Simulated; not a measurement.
# Cd2Pr2, PBE +U: a self-consistent calculation at fixed positions

Program: an electronic-structure code (development build), plane waves with its own PAW datasets. The cell matches entry 9008812 of the Crystallography Open Database, at 1.036 times its volume per atom.

## Input

Lengths are in Å, energies in eV and positions fractional. Keys for the starting density, mixing and convergence are left out.

```yaml
crystal:
  lattice:
    - [7.73088595, 0.0, 0.0]
    - [0.0, 3.86544297, 0.0]
    - [0.0, 0.0, 3.86544297]
  atoms:
    - { symbol: Cd, position: [0.0, 0.0, 0.0], spin: 0.0 }
    - { symbol: Cd, position: [0.5, 0.0, 0.0], spin: 0.0 }
    - { symbol: Pr, position: [0.25, 0.5, 0.5], spin: 2.0 }
    - { symbol: Pr, position: [0.75, 0.5, 0.5], spin: 2.0 }
kpoints:
  mp_grid: { grid: [3, 5, 5], shift: [0.5, 0.5, 0.5] }
magnetization:
  spin_polarized: true
scf:
  occupations: { method: gaussian, width: 0.0716 }
hamiltonian:
  pseudopotentials: { kind: paw }
  xc: pbe
  hubbard:
    projectors: all-electron-ortho-atomic
    sites: [{ species: Pr, l: f, u_eff: 3.09 }]
basis:
  ecutwfc: 420
```

## Result

- Free energy: -30378.1724 eV per cell, -7594.5431 eV per atom (its zero depends on the PAW datasets)
- Energy extrapolated to zero smearing: -30378.1664 eV per cell
- Valence electrons: 66
- k-points at the start of the run: 38 (the crystal's symmetry wasn't imposed)
- Spin: collinear
- Total spin moment of the cell: about 5.3 μB

Electrons near each atom are the smooth valence density's integral over a sphere (radii in Å: Cd 1.40, Pr 1.40). The spheres may overlap, only waves up to 11 Å⁻¹ are summed, and the values aren't ionic charges. The spin moments are the program's own, from other spheres that don't overlap.

| Atom | Electrons | Spin moment, μB |
|---|---|---|
| Cd 1 | 18.79 | 0.04 |
| Cd 2 | 18.79 | 0.04 |
| Pr 3 | 10.37 | 2.28 |
| Pr 4 | 10.37 | 2.28 |

Long-wave Fourier components of the smooth valence density, as its integral over the cell times exp(-iG·r), in electrons:

| h k l | d, Å | Re | Im |
|---|---|---|---|
| 2 0 0 | 3.865 | 16.1 | 0.00 |
| 0 0 1 | 3.865 | 16.1 | 0.00 |
| 0 1 0 | 3.865 | 16.1 | 0.00 |
| 2 0 1 | 2.733 | 34.7 | 0.00 |
| 2 0 -1 | 2.733 | 34.7 | 0.00 |
| 2 1 0 | 2.733 | 34.7 | 0.00 |
| 2 -1 0 | 2.733 | 34.7 | 0.00 |
| 0 1 1 | 2.733 | 34.7 | 0.00 |
| 0 1 -1 | 2.733 | 34.7 | 0.00 |
| 2 1 1 | 2.232 | 14.2 | 0.00 |
| 2 1 -1 | 2.232 | 14.2 | 0.00 |
| 2 -1 1 | 2.232 | 14.2 | 0.00 |
| 2 -1 -1 | 2.232 | 14.2 | 0.00 |
| 4 0 0 | 1.933 | 22.2 | 0.00 |

This state isn't known to be the ground state. An open f shell has many self-consistent states, and a run often ends in a higher one.
